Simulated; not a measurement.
# Pb2CuCr, PBE: a self-consistent calculation at fixed positions

Program: an electronic-structure code (development build), plane waves with its own PAW datasets. The cell is a known structure type with other elements put in, then strained and with its atoms displaced. It was generated, and needn't be a real material.

## Input

Lengths are in Å, energies in eV and positions fractional. Keys for the starting density, mixing and convergence are left out.

```yaml
crystal:
  lattice:
    - [-0.001313, 3.61969, 3.74726]
    - [3.627644, 0.076346, 3.669601]
    - [3.66027, 3.574657, 0.04372]
  atoms:
    - { symbol: Pb, position: [0.768843, 0.814636, 0.690194] }
    - { symbol: Cu, position: [0.448292, 0.51897, 0.62703] }
    - { symbol: Cr, position: [0.28351, 0.217598, 0.211899] }
    - { symbol: Pb, position: [0.014584, 0.95871, 0.975484] }
kpoints:
  mp_grid: { grid: [4, 5, 4], shift: [0.0, 0.5, 0.0] }
magnetization:
  spin_polarized: false
scf:
  occupations: { method: fermi_dirac }
  lower_state_search: "off"
hamiltonian:
  pseudopotentials: { kind: paw }
  xc: pbe
basis:
  ecutwfc: 420
```

## Result

- Free energy: -33811.1376 eV per cell, -8452.7844 eV per atom (its zero depends on the PAW datasets)
- Energy extrapolated to zero smearing: -33810.9813 eV per cell
- Valence electrons: 61
- k-points at the start of the run: 42
- Spin: not polarised

Electrons near each atom are the smooth valence density's integral over a sphere (radii in Å: Pb 1.40, Cu 1.40, Cr 1.40). The spheres may overlap, only waves up to 11 Å⁻¹ are summed, and the values aren't ionic charges.

| Atom | Electrons |
|---|---|
| Pb 1 | 12.02 |
| Cu 2 | 18.28 |
| Cr 3 | 12.88 |
| Pb 4 | 12.07 |

Long-wave Fourier components of the smooth valence density, as its integral over the cell times exp(-iG·r), in electrons:

| h k l | d, Å | Re | Im |
|---|---|---|---|
| 1 0 0 | 4.237 | -6.90 | -7.29 |
| 1 1 1 | 4.237 | -8.29 | 13.4 |
| 0 0 1 | 4.168 | -2.62 | 11.6 |
| 0 1 0 | 4.118 | -0.71 | 2.53 |
| 1 1 0 | 3.685 | 6.03 | 9.32 |
| 0 1 1 | 3.644 | -0.61 | -13.2 |
| 1 0 1 | 3.557 | 3.83 | -9.11 |
| 1 0 -1 | 2.603 | 25.1 | 4.00 |
| 2 1 1 | 2.603 | 33.8 | -3.61 |
| 1 2 1 | 2.579 | 28.3 | -5.09 |
| 1 1 2 | 2.557 | 21.3 | -5.16 |
| 1 -1 0 | 2.534 | 31.2 | 2.03 |
| 0 1 -1 | 2.518 | 28.8 | 4.42 |
| 2 1 0 | 2.238 | -6.95 | -2.74 |

This state isn't known to be the ground state.
